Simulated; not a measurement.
# SNa2, PBE: a self-consistent calculation at fixed positions

Program: an electronic-structure code (development build), plane waves with its own PAW datasets. The cell matches entry 4344366 of the Crystallography Open Database, at 0.995 times its volume per atom.

## Input

Lengths are in Å, energies in eV and positions fractional. Keys for the starting density, mixing and convergence are left out.

```yaml
crystal:
  lattice:
    - [0.0, 3.267438, 3.267438]
    - [3.267438, 0.0, 3.267438]
    - [3.267438, 3.267438, 0.0]
  atoms:
    - { symbol: S, position: [0.0, 0.0, 0.0] }
    - { symbol: Na, position: [0.25, 0.25, 0.25] }
    - { symbol: Na, position: [0.75, 0.75, 0.75] }
kpoints:
  mp_grid: { grid: [5, 5, 5], shift: [0.0, 0.0, 0.0] }
magnetization:
  spin_polarized: false
scf:
  occupations: { method: gaussian, width: 0.0133 }
  lower_state_search: "off"
hamiltonian:
  pseudopotentials: { kind: paw }
  xc: pbe
basis:
  ecutwfc: 420
```

## Result

- Free energy: -3878.1410 eV per cell, -1292.7137 eV per atom (its zero depends on the PAW datasets)
- Energy extrapolated to zero smearing: -3878.1410 eV per cell
- Valence electrons: 24
- k-points at the start of the run: 10
- Spin: not polarised

Electrons near each atom are the smooth valence density's integral over a sphere (radii in Å: S 1.32, Na 1.40). The spheres may overlap, only waves up to 11 Å⁻¹ are summed, and the values aren't ionic charges.

| Atom | Electrons |
|---|---|
| S 1 | 5.31 |
| Na 2 | 8.31 |
| Na 3 | 8.31 |

Long-wave Fourier components of the smooth valence density, as its integral over the cell times exp(-iG·r), in electrons:

| h k l | d, Å | Re | Im |
|---|---|---|---|
| 0 0 1 | 3.773 | 3.80 | 0.00 |
| 0 1 0 | 3.773 | 3.80 | 0.00 |
| 1 0 0 | 3.773 | 3.80 | 0.00 |
| 1 1 1 | 3.773 | 3.80 | 0.00 |
| 0 1 1 | 3.267 | -10.7 | 0.00 |
| 1 0 1 | 3.267 | -10.7 | 0.00 |
| 1 1 0 | 3.267 | -10.7 | 0.00 |
| 0 1 -1 | 2.310 | 13.1 | 0.00 |
| 1 0 -1 | 2.310 | 13.1 | 0.00 |
| 1 1 2 | 2.310 | 13.1 | 0.00 |
| 1 2 1 | 2.310 | 13.1 | 0.00 |
| 1 -1 0 | 2.310 | 13.1 | 0.00 |
| 2 1 1 | 2.310 | 13.1 | 0.00 |
| 0 1 2 | 1.970 | 0.65 | 0.00 |

This state isn't known to be the ground state.
